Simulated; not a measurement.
# Mg3Sb2, r2SCAN: a self-consistent calculation at fixed positions

Program: an electronic-structure code (development build), plane waves with its own PAW datasets. The cell is a known structure type with other elements put in, at an estimated volume. It was generated, and needn't be a real material.

## Input

Lengths are in Å, energies in eV and positions fractional. Keys for the starting density, mixing and convergence are left out.

```yaml
crystal:
  lattice:
    - [2.272378, 3.935872, 0.0]
    - [-2.272378, 3.935872, 0.0]
    - [0.0, 0.0, 7.181654]
  atoms:
    - { symbol: Mg, position: [0.0, 0.0, 0.0] }
    - { symbol: Sb, position: [0.3333, 0.3333, 0.235] }
    - { symbol: Sb, position: [0.6666, 0.6667, 0.765] }
    - { symbol: Mg, position: [0.3333, 0.3333, 0.635] }
    - { symbol: Mg, position: [0.6666, 0.6667, 0.365] }
kpoints:
  mp_grid: { grid: [5, 5, 3], shift: [0.0, 0.0, 0.5] }
magnetization:
  spin_polarized: false
scf:
  occupations: { method: fermi_dirac }
  lower_state_search: "off"
hamiltonian:
  pseudopotentials: { kind: paw }
  xc: r2scan
basis:
  ecutwfc: 500
```

## Result

- Free energy: -18779.9049 eV per cell, -3755.9810 eV per atom (its zero depends on the PAW datasets)
- Energy extrapolated to zero smearing: -18779.9047 eV per cell
- Valence electrons: 60
- k-points at the start of the run: 24
- Spin: not polarised

Electrons near each atom are the smooth valence density's integral over a sphere (radii in Å: Mg 1.40, Sb 1.40). The spheres may overlap, only waves up to 11 Å⁻¹ are summed, and the values aren't ionic charges.

| Atom | Electrons |
|---|---|
| Mg 1 | 8.65 |
| Sb 2 | 13.34 |
| Sb 3 | 13.34 |
| Mg 4 | 8.94 |
| Mg 5 | 8.94 |

Long-wave Fourier components of the smooth valence density, as its integral over the cell times exp(-iG·r), in electrons:

| h k l | d, Å | Re | Im |
|---|---|---|---|
| 0 0 1 | 7.182 | -0.45 | 0.00 |
| 0 1 0 | 3.936 | -11.0 | 0.00 |
| 1 0 0 | 3.936 | -11.0 | -0.01 |
| 1 1 0 | 3.936 | -11.0 | -0.01 |
| 0 0 2 | 3.591 | -14.5 | 0.00 |
| 0 1 1 | 3.451 | 3.92 | 0.00 |
| 0 1 -1 | 3.451 | 19.0 | 0.00 |
| 1 0 1 | 3.451 | 3.93 | 0.00 |
| 1 0 -1 | 3.451 | 19.0 | 0.00 |
| 1 1 1 | 3.451 | 19.0 | 0.00 |
| 1 1 -1 | 3.451 | 3.93 | 0.00 |
| 0 1 2 | 2.653 | 1.23 | 0.00 |
| 0 1 -2 | 2.653 | 29.3 | 0.00 |
| 1 0 2 | 2.653 | 1.23 | 0.00 |

This state isn't known to be the ground state.
